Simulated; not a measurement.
# In6Tb2, PBE: a self-consistent calculation at fixed positions

Program: an electronic-structure code (development build), plane waves with its own PAW datasets. The cell matches entry 2310952 of the Crystallography Open Database, at 1.020 times its volume per atom.

## Input

Lengths are in Å, energies in eV and positions fractional. Keys for the starting density, mixing and convergence are left out.

```yaml
crystal:
  lattice:
    - [4.61933514, 0.0, 0.0]
    - [0.0, 4.61933514, 0.0]
    - [0.0, 0.0, 9.23867028]
  atoms:
    - { symbol: In, position: [0.0, 0.5, 0.25] }
    - { symbol: In, position: [0.0, 0.5, 0.75] }
    - { symbol: In, position: [0.5, 0.0, 0.25] }
    - { symbol: In, position: [0.5, 0.0, 0.75] }
    - { symbol: In, position: [0.5, 0.5, 0.0] }
    - { symbol: In, position: [0.5, 0.5, 0.5] }
    - { symbol: Tb, position: [0.0, 0.0, 0.0], spin: 6.0 }
    - { symbol: Tb, position: [0.0, 0.0, 0.5], spin: -6.0 }
kpoints:
  mp_grid: { grid: [4, 4, 2], shift: [0.5, 0.5, 0.5] }
magnetization:
  spin_polarized: true
scf:
  occupations: { method: fermi_dirac, width: 0.0382 }
hamiltonian:
  pseudopotentials: { kind: paw }
  xc: pbe
basis:
  ecutwfc: 420
```

## Result

- Free energy: -53477.8557 eV per cell, -6684.7320 eV per atom (its zero depends on the PAW datasets)
- Energy extrapolated to zero smearing: -53477.8297 eV per cell
- Valence electrons: 116
- k-points at the start of the run: 16 (the crystal's symmetry wasn't imposed)
- Spin: collinear
- Total spin moment of the cell: about 0.0 μB

Electrons near each atom are the smooth valence density's integral over a sphere (radii in Å: In 1.40, Tb 1.40). The spheres may overlap, only waves up to 11 Å⁻¹ are summed, and the values aren't ionic charges. The spin moments are the program's own, from other spheres that don't overlap.

| Atom | Electrons | Spin moment, μB |
|---|---|---|
| In 1 | 11.48 | 0.00 |
| In 2 | 11.48 | 0.00 |
| In 3 | 11.48 | 0.00 |
| In 4 | 11.48 | 0.00 |
| In 5 | 11.47 | -0.01 |
| In 6 | 11.47 | 0.01 |
| Tb 7 | 16.79 | 5.86 |
| Tb 8 | 16.79 | -5.86 |

Long-wave Fourier components of the smooth valence density, as its integral over the cell times exp(-iG·r), in electrons:

| h k l | d, Å | Re | Im |
|---|---|---|---|
| 0 0 2 | 4.619 | 9.73 | 0.00 |
| 0 1 0 | 4.619 | 9.75 | 0.00 |
| 1 0 0 | 4.619 | 9.75 | 0.00 |
| 0 1 2 | 3.266 | 8.17 | 0.00 |
| 0 1 -2 | 3.266 | 8.17 | 0.00 |
| 1 0 2 | 3.266 | 8.16 | 0.00 |
| 1 0 -2 | 3.266 | 8.16 | 0.00 |
| 1 1 0 | 3.266 | 8.16 | 0.00 |
| 1 -1 0 | 3.266 | 8.16 | 0.00 |
| 1 1 2 | 2.667 | 61.2 | 0.00 |
| 1 1 -2 | 2.667 | 61.2 | 0.00 |
| 1 -1 2 | 2.667 | 61.2 | 0.00 |
| 1 -1 -2 | 2.667 | 61.2 | 0.00 |
| 0 0 4 | 2.310 | 52.5 | 0.00 |

This state isn't known to be the ground state. An open f shell has many self-consistent states, and a run often ends in a higher one.
